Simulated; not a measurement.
# V4F12, PBE +U: a self-consistent calculation at fixed positions

Program: an electronic-structure code (development build), plane waves with its own PAW datasets. The cell matches entry 1000468 of the Crystallography Open Database, at 0.999 times its volume per atom.

## Input

Lengths are in Å, energies in eV and positions fractional. Keys for the starting density, mixing and convergence are left out.

```yaml
crystal:
  lattice:
    - [5.16685138, 2.98307684, 8.95666888]
    - [-2.58342569, 1.49153842, 4.47833444]
    - [0.0, -2.98308684, 4.47833444]
  atoms:
    - { symbol: V, position: [0.0, 0.0, 0.0], spin: 2.0 }
    - { symbol: V, position: [0.5, 0.0, 0.0], spin: 2.0 }
    - { symbol: V, position: [0.25, 0.5, 0.5], spin: 2.0 }
    - { symbol: V, position: [0.75, 0.5, 0.5], spin: 2.0 }
    - { symbol: F, position: [0.32505, 0.8499, 0.25] }
    - { symbol: F, position: [0.82505, 0.8499, 0.25] }
    - { symbol: F, position: [0.125, 0.6501, 0.8499] }
    - { symbol: F, position: [0.625, 0.6501, 0.8499] }
    - { symbol: F, position: [0.42495, 0.25, 0.6501] }
    - { symbol: F, position: [0.92495, 0.25, 0.6501] }
    - { symbol: F, position: [0.17495, 0.1501, 0.75] }
    - { symbol: F, position: [0.67495, 0.1501, 0.75] }
    - { symbol: F, position: [0.375, 0.3499, 0.1501] }
    - { symbol: F, position: [0.875, 0.3499, 0.1501] }
    - { symbol: F, position: [0.07505, 0.75, 0.3499] }
    - { symbol: F, position: [0.57505, 0.75, 0.3499] }
kpoints:
  mp_grid: { grid: [2, 4, 4], shift: [0.5, 0.0, 0.0] }
magnetization:
  spin_polarized: true
scf:
  occupations: { method: fermi_dirac }
hamiltonian:
  pseudopotentials: { kind: paw }
  xc: pbe
  hubbard: { projectors: atomic, sites: [{ species: V, l: d, u_eff: 4.97 }] }
basis:
  ecutwfc: 420
```

## Result

- Free energy: -21348.0723 eV per cell, -1334.2545 eV per atom (its zero depends on the PAW datasets)
- Energy extrapolated to zero smearing: -21348.0723 eV per cell
- Valence electrons: 136
- k-points at the start of the run: 10
- Spin: collinear
- Total spin moment of the cell: about 8.0 μB

Electrons near each atom are the smooth valence density's integral over a sphere (radii in Å: V 1.40, F 0.96). The spheres may overlap, only waves up to 11 Å⁻¹ are summed, and the values aren't ionic charges. The spin moments are the program's own, from other spheres that don't overlap.

| Atom | Electrons | Spin moment, μB |
|---|---|---|
| V 1 | 12.84 | 1.56 |
| V 2 | 12.84 | 1.56 |
| V 3 | 12.84 | 1.56 |
| V 4 | 12.84 | 1.56 |
| F 5 | 6.78 | 0.00 |
| F 6 | 6.78 | 0.00 |
| F 7 | 6.78 | 0.00 |
| F 8 | 6.78 | 0.00 |
| F 9 | 6.78 | 0.00 |
| F 10 | 6.78 | 0.00 |
| F 11 | 6.78 | 0.00 |
| F 12 | 6.78 | 0.00 |
| F 13 | 6.78 | 0.00 |
| F 14 | 6.78 | 0.00 |
| F 15 | 6.78 | 0.00 |
| F 16 | 6.78 | 0.00 |

Long-wave Fourier components of the smooth valence density, as its integral over the cell times exp(-iG·r), in electrons:

| h k l | d, Å | Re | Im |
|---|---|---|---|
| 0 1 1 | 3.724 | 51.6 | 0.00 |
| 2 0 1 | 3.724 | 51.6 | 0.00 |
| 2 1 0 | 3.724 | 51.6 | 0.00 |
| 2 1 2 | 2.686 | 17.6 | 0.00 |
| 2 2 1 | 2.686 | 17.6 | 0.00 |
| 4 1 1 | 2.686 | 17.6 | 0.00 |
| 0 1 -1 | 2.583 | 2.82 | 0.00 |
| 2 0 -1 | 2.583 | 2.82 | 0.00 |
| 2 -1 0 | 2.583 | 2.82 | 0.00 |
| 4 2 2 | 2.239 | -27.5 | 0.00 |
| 0 2 1 | 2.238 | 38.0 | 0.00 |
| 0 1 2 | 2.238 | -38.0 | 0.00 |
| 2 0 2 | 2.238 | 38.0 | 0.00 |
| 2 2 0 | 2.238 | -38.0 | 0.00 |

This state isn't known to be the ground state.
